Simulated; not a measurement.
# Zr2Pd6B6, r2SCAN: a self-consistent calculation at fixed positions

Program: an electronic-structure code (development build), plane waves with its own PAW datasets. The cell is a known structure type with other elements put in, at an estimated volume. It was generated, and needn't be a real material.

## Input

Lengths are in Å, energies in eV and positions fractional. Keys for the starting density, mixing and convergence are left out.

```yaml
crystal:
  lattice:
    - [3.484109, 0.0, 0.0]
    - [1.742055, -7.105383, 0.0]
    - [0.0, 0.0, -6.432357]
  atoms:
    - { symbol: Zr, position: [0.01166, 0.97668, 0.75] }
    - { symbol: Zr, position: [0.98834, 0.02332, 0.25] }
    - { symbol: Pd, position: [0.17553, 0.64894, 0.44708] }
    - { symbol: Pd, position: [0.82447, 0.35106, 0.94708] }
    - { symbol: Pd, position: [0.82447, 0.35106, 0.55292] }
    - { symbol: Pd, position: [0.17553, 0.64894, 0.05292] }
    - { symbol: Pd, position: [0.66047, 0.67906, 0.75] }
    - { symbol: Pd, position: [0.33953, 0.32094, 0.25] }
    - { symbol: B, position: [0.42602, 0.14796, 0.96752] }
    - { symbol: B, position: [0.57398, 0.85204, 0.46752] }
    - { symbol: B, position: [0.57398, 0.85204, 0.03248] }
    - { symbol: B, position: [0.42602, 0.14796, 0.53248] }
    - { symbol: B, position: [0.26196, 0.47608, 0.75] }
    - { symbol: B, position: [0.73804, 0.52392, 0.25] }
kpoints:
  mp_grid: { grid: [5, 3, 3], shift: [0.0, 0.5, 0.5] }
magnetization:
  spin_polarized: false
scf:
  occupations: { method: fermi_dirac }
  lower_state_search: "off"
hamiltonian:
  pseudopotentials: { kind: paw }
  xc: r2scan
basis:
  ecutwfc: 500
```

## Result

- Free energy: -51245.5312 eV per cell, -3660.3951 eV per atom (its zero depends on the PAW datasets)
- Energy extrapolated to zero smearing: -51245.4436 eV per cell
- Valence electrons: 150
- k-points at the start of the run: 16
- Spin: not polarised

Electrons near each atom are the smooth valence density's integral over a sphere (radii in Å: Zr 1.40, Pd 1.40, B 1.15). The spheres may overlap, only waves up to 11 Å⁻¹ are summed, and the values aren't ionic charges.

| Atom | Electrons |
|---|---|
| Zr 1 | 10.19 |
| Zr 2 | 10.19 |
| Pd 3 | 17.83 |
| Pd 4 | 17.83 |
| Pd 5 | 17.83 |
| Pd 6 | 17.83 |
| Pd 7 | 18.00 |
| Pd 8 | 18.00 |
| B 9 | 2.80 |
| B 10 | 2.80 |
| B 11 | 2.80 |
| B 12 | 2.80 |
| B 13 | 2.80 |
| B 14 | 2.80 |

Long-wave Fourier components of the smooth valence density, as its integral over the cell times exp(-iG·r), in electrons:

| h k l | d, Å | Re | Im |
|---|---|---|---|
| 0 1 0 | 7.105 | -31.7 | 0.00 |
| 0 1 1 | 4.769 | -11.8 | 0.00 |
| 0 1 -1 | 4.769 | 11.8 | 0.00 |
| 0 2 0 | 3.553 | -17.1 | 0.00 |
| 1 1 0 | 3.384 | 16.8 | 0.00 |
| 1 0 0 | 3.384 | 16.8 | 0.00 |
| 0 0 2 | 3.216 | 3.81 | 0.00 |
| 0 2 1 | 3.110 | 0.46 | 0.00 |
| 0 2 -1 | 3.110 | -0.46 | 0.00 |
| 1 0 1 | 2.995 | -29.2 | 0.00 |
| 1 0 -1 | 2.995 | 29.2 | 0.00 |
| 1 1 1 | 2.995 | 29.2 | 0.00 |
| 1 1 -1 | 2.995 | -29.2 | 0.00 |
| 0 1 2 | 2.930 | -17.5 | 0.00 |

This state isn't known to be the ground state.
